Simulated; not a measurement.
# Os6MgN2Be2, BLYP +U: a self-consistent calculation at fixed positions

Program: an electronic-structure code (development build), plane waves with its own PAW datasets. The cell is a stack of two films. It was generated, and needn't be a real material.

## Input

Lengths are in Å, energies in eV and positions fractional. Keys for the starting density, mixing and convergence are left out.

```yaml
crystal:
  lattice:
    - [2.857332, 0.020851, 0.026473]
    - [-1.410607, 2.409969, -0.074661]
    - [0.171994, -0.460817, 17.923614]
  atoms:
    - { symbol: Os, position: [0.184551, 0.892938, 0.163333] }
    - { symbol: Os, position: [0.190482, 0.913166, 0.383032] }
    - { symbol: Os, position: [0.177628, 0.880635, 0.59175] }
    - { symbol: Os, position: [0.512946, 0.599235, 0.054673] }
    - { symbol: Os, position: [0.434331, 0.523737, 0.267377] }
    - { symbol: Os, position: [0.50801, 0.553417, 0.48998] }
    - { symbol: Mg, position: [0.542002, 0.33669, 0.92885] }
    - { symbol: "N", position: [0.178527, 0.6336, 0.713462] }
    - { symbol: "N", position: [0.833796, 0.979537, 0.842268] }
    - { symbol: Be, position: [0.173755, 0.627803, 0.812696] }
    - { symbol: Be, position: [0.895136, 0.037848, 0.738083] }
kpoints:
  mp_grid: { grid: [7, 7, 1], shift: [0.5, 0.5, 0.0] }
magnetization:
  spin_polarized: false
scf:
  occupations: { method: fermi_dirac, width: 0.1497 }
  lower_state_search: "off"
hamiltonian:
  pseudopotentials: { kind: paw }
  xc: blyp
  hubbard:
    projectors: all-electron-ortho-atomic
    sites: [{ species: Os, l: d, u_eff: 2.06 }]
basis:
  ecutwfc: 420
```

## Result

- Free energy: -71325.4252 eV per cell, -6484.1296 eV per atom (its zero depends on the PAW datasets)
- Energy extrapolated to zero smearing: -71325.2444 eV per cell
- Valence electrons: 120
- k-points at the start of the run: 25
- Spin: not polarised

Electrons near each atom are the smooth valence density's integral over a sphere (radii in Å: Os 1.40, Mg 1.40, N 1.02, Be 1.31). The spheres may overlap, only waves up to 11 Å⁻¹ are summed, and the values aren't ionic charges.

| Atom | Electrons |
|---|---|
| Os 1 | 15.61 |
| Os 2 | 15.43 |
| Os 3 | 15.23 |
| Os 4 | 15.24 |
| Os 5 | 15.51 |
| Os 6 | 15.69 |
| Mg 7 | 9.58 |
| N 8 | 5.11 |
| N 9 | 5.17 |
| Be 10 | 3.95 |
| Be 11 | 4.02 |

Eigenvalues of the Hubbard occupation matrices (for one spin):

- Os 1 5d: 0.67 0.69 0.70 0.71 0.71
- Os 2 5d: 0.65 0.70 0.71 0.72 0.73
- Os 3 5d: 0.59 0.69 0.70 0.72 0.74
- Os 4 5d: 0.68 0.69 0.72 0.74 0.81
- Os 5 5d: 0.65 0.70 0.71 0.71 0.73
- Os 6 5d: 0.67 0.68 0.69 0.71 0.71

Long-wave Fourier components of the smooth valence density, as its integral over the cell times exp(-iG·r), in electrons:

| h k l | d, Å | Re | Im |
|---|---|---|---|
| 0 0 1 | 17.904 | -8.21 | -20.4 |
| 0 0 2 | 8.952 | 9.13 | -5.72 |
| 0 0 3 | 5.968 | -5.99 | 4.13 |
| 0 0 4 | 4.476 | -2.74 | -3.23 |
| 0 0 5 | 3.581 | -0.26 | -0.74 |
| 0 0 6 | 2.984 | -9.18 | -5.34 |
| 0 0 7 | 2.558 | -1.62 | -5.57 |
| 1 0 0 | 2.476 | -15.5 | -20.2 |
| 1 0 -1 | 2.456 | 2.46 | 3.75 |
| 1 0 1 | 2.450 | -16.5 | 17.8 |
| 1 -1 0 | 2.443 | 14.5 | -13.9 |
| 1 -1 1 | 2.434 | 0.93 | -3.81 |
| 0 1 0 | 2.418 | -4.99 | 17.3 |
| 0 1 -1 | 2.413 | -11.0 | -10.5 |

This state isn't known to be the ground state.
